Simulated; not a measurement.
# Br6Si2H2, PBE: a self-consistent calculation at fixed positions

Program: an electronic-structure code (development build), plane waves with its own PAW datasets. The cell is a known structure type with other elements put in, then strained and with its atoms displaced. It was generated, and needn't be a real material.

## Input

Lengths are in Å, energies in eV and positions fractional. Keys for the starting density, mixing and convergence are left out.

```yaml
crystal:
  lattice:
    - [3.277586, 5.760648, 0.182262]
    - [-3.190626, 5.710442, 0.04285]
    - [0.160625, 0.149745, 7.538083]
  atoms:
    - { symbol: Br, position: [0.68909, 0.936492, 0.012543] }
    - { symbol: Br, position: [0.030073, 0.654474, 0.495571] }
    - { symbol: Br, position: [0.351599, 0.697024, 0.97754] }
    - { symbol: Br, position: [0.316175, 0.057432, 0.498012] }
    - { symbol: Br, position: [0.929017, 0.342264, 0.020494] }
    - { symbol: Br, position: [0.629057, 0.305515, 0.496722] }
    - { symbol: Si, position: [0.683039, 0.661556, 0.099876] }
    - { symbol: Si, position: [0.328723, 0.337077, 0.59979] }
    - { symbol: H, position: [0.654193, 0.660584, 0.251744] }
    - { symbol: H, position: [0.333711, 0.362752, 0.724545] }
kpoints:
  mp_grid: { grid: [3, 3, 3], shift: [0.5, 0.0, 0.5] }
magnetization:
  spin_polarized: false
scf:
  occupations: { method: fermi_dirac }
  lower_state_search: "off"
hamiltonian:
  pseudopotentials: { kind: paw }
  xc: pbe
basis:
  ecutwfc: 420
```

## Result

- Free energy: -17998.4122 eV per cell, -1799.8412 eV per atom (its zero depends on the PAW datasets)
- Energy extrapolated to zero smearing: -17998.4122 eV per cell
- Valence electrons: 52
- k-points at the start of the run: 14
- Spin: not polarised

Electrons near each atom are the smooth valence density's integral over a sphere (radii in Å: Br 1.40, Si 1.40, H 0.66). The spheres may overlap, only waves up to 11 Å⁻¹ are summed, and the values aren't ionic charges.

| Atom | Electrons |
|---|---|
| Br 1 | 6.39 |
| Br 2 | 6.20 |
| Br 3 | 6.13 |
| Br 4 | 6.30 |
| Br 5 | 6.38 |
| Br 6 | 6.34 |
| Si 7 | 5.14 |
| Si 8 | 5.11 |
| H 9 | 0.97 |
| H 10 | 1.11 |

Long-wave Fourier components of the smooth valence density, as its integral over the cell times exp(-iG·r), in electrons:

| h k l | d, Å | Re | Im |
|---|---|---|---|
| 0 0 1 | 7.529 | -0.31 | -0.78 |
| 1 1 0 | 5.732 | -3.83 | 0.24 |
| 1 0 0 | 5.664 | -4.37 | 0.92 |
| 0 1 0 | 5.596 | -3.57 | 0.34 |
| 1 0 1 | 4.654 | 5.27 | 6.86 |
| 1 1 1 | 4.649 | -2.36 | -7.75 |
| 0 1 -1 | 4.530 | -2.35 | 7.95 |
| 1 1 -1 | 4.477 | 5.08 | -9.76 |
| 0 1 1 | 4.454 | 2.62 | 7.33 |
| 1 0 -1 | 4.408 | -4.40 | 8.27 |
| 0 0 2 | 3.764 | 22.8 | -3.63 |
| 2 1 0 | 3.310 | -3.87 | -0.79 |
| 1 2 0 | 3.269 | -6.07 | -1.00 |
| 1 -1 0 | 3.232 | -4.37 | -0.81 |

This state isn't known to be the ground state.
